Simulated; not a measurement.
# Ge3Pd3Mn3, a composed functional: a self-consistent calculation at fixed positions

Program: an electronic-structure code (development build), plane waves with its own PAW datasets. The cell is strained, with displaced atoms. It was generated, and needn't be a real material.

## Input

Lengths are in Å, energies in eV and positions fractional. Keys for the starting density, mixing and convergence are left out.

```yaml
crystal:
  lattice:
    - [3.358541, 5.810529, 0.0322]
    - [-3.32943, 5.793722, -0.038365]
    - [0.038019, -0.001918, 3.705489]
  atoms:
    - { symbol: Ge, position: [0.324889, 0.33279, 0.015924] }
    - { symbol: Ge, position: [0.667835, 0.662187, 0.98656] }
    - { symbol: Ge, position: [0.979172, 0.003851, 0.543558] }
    - { symbol: Pd, position: [0.254572, 0.771744, 0.02937] }
    - { symbol: Pd, position: [0.761674, 0.982307, 0.035966] }
    - { symbol: Pd, position: [0.015368, 0.257895, 0.043412] }
    - { symbol: Mn, position: [0.56493, 0.416232, 0.498288] }
    - { symbol: Mn, position: [0.427212, 0.99608, 0.481981] }
    - { symbol: Mn, position: [0.997207, 0.583432, 0.514007] }
kpoints:
  mp_grid: { grid: [3, 3, 5], shift: [0.0, 0.0, 0.0] }
magnetization:
  spin_polarized: false
scf:
  occupations: { method: fermi_dirac }
  lower_state_search: "off"
hamiltonian:
  pseudopotentials: { kind: paw }
  xc:
    exchange: { pbe: { weight: 1.0, kappa: 1.248, mu: 0.2495 } }
    correlation: pbe
basis:
  ecutwfc: 420
```

## Result

- Free energy: -45686.3228 eV per cell, -5076.2581 eV per atom (its zero depends on the PAW datasets)
- Energy extrapolated to zero smearing: -45686.0236 eV per cell
- Valence electrons: 141
- k-points at the start of the run: 23
- Spin: not polarised

Electrons near each atom are the smooth valence density's integral over a sphere (radii in Å: Ge 1.40, Pd 1.40, Mn 1.40). The spheres may overlap, only waves up to 11 Å⁻¹ are summed, and the values aren't ionic charges.

| Atom | Electrons |
|---|---|
| Ge 1 | 13.13 |
| Ge 2 | 13.13 |
| Ge 3 | 13.33 |
| Pd 4 | 17.43 |
| Pd 5 | 17.50 |
| Pd 6 | 17.48 |
| Mn 7 | 14.12 |
| Mn 8 | 14.15 |
| Mn 9 | 14.19 |

Long-wave Fourier components of the smooth valence density, as its integral over the cell times exp(-iG·r), in electrons:

| h k l | d, Å | Re | Im |
|---|---|---|---|
| 1 0 0 | 5.806 | 6.12 | -0.60 |
| 1 1 0 | 5.802 | 1.99 | 0.25 |
| 0 1 0 | 5.781 | 7.06 | 1.44 |
| 0 0 1 | 3.705 | 15.4 | -6.78 |
| 2 1 0 | 3.356 | -1.63 | -3.26 |
| 1 -1 0 | 3.343 | 7.94 | 6.13 |
| 1 2 0 | 3.341 | 7.30 | 7.42 |
| 1 0 1 | 3.148 | -0.32 | -0.97 |
| 0 1 -1 | 3.146 | 3.74 | 3.35 |
| 1 1 -1 | 3.124 | -1.38 | -5.96 |
| 1 1 1 | 3.121 | -2.58 | -3.28 |
| 1 0 -1 | 3.099 | 4.23 | -3.89 |
| 0 1 1 | 3.093 | -1.82 | -0.71 |
| 2 0 0 | 2.903 | 10.6 | 3.15 |

This state isn't known to be the ground state.
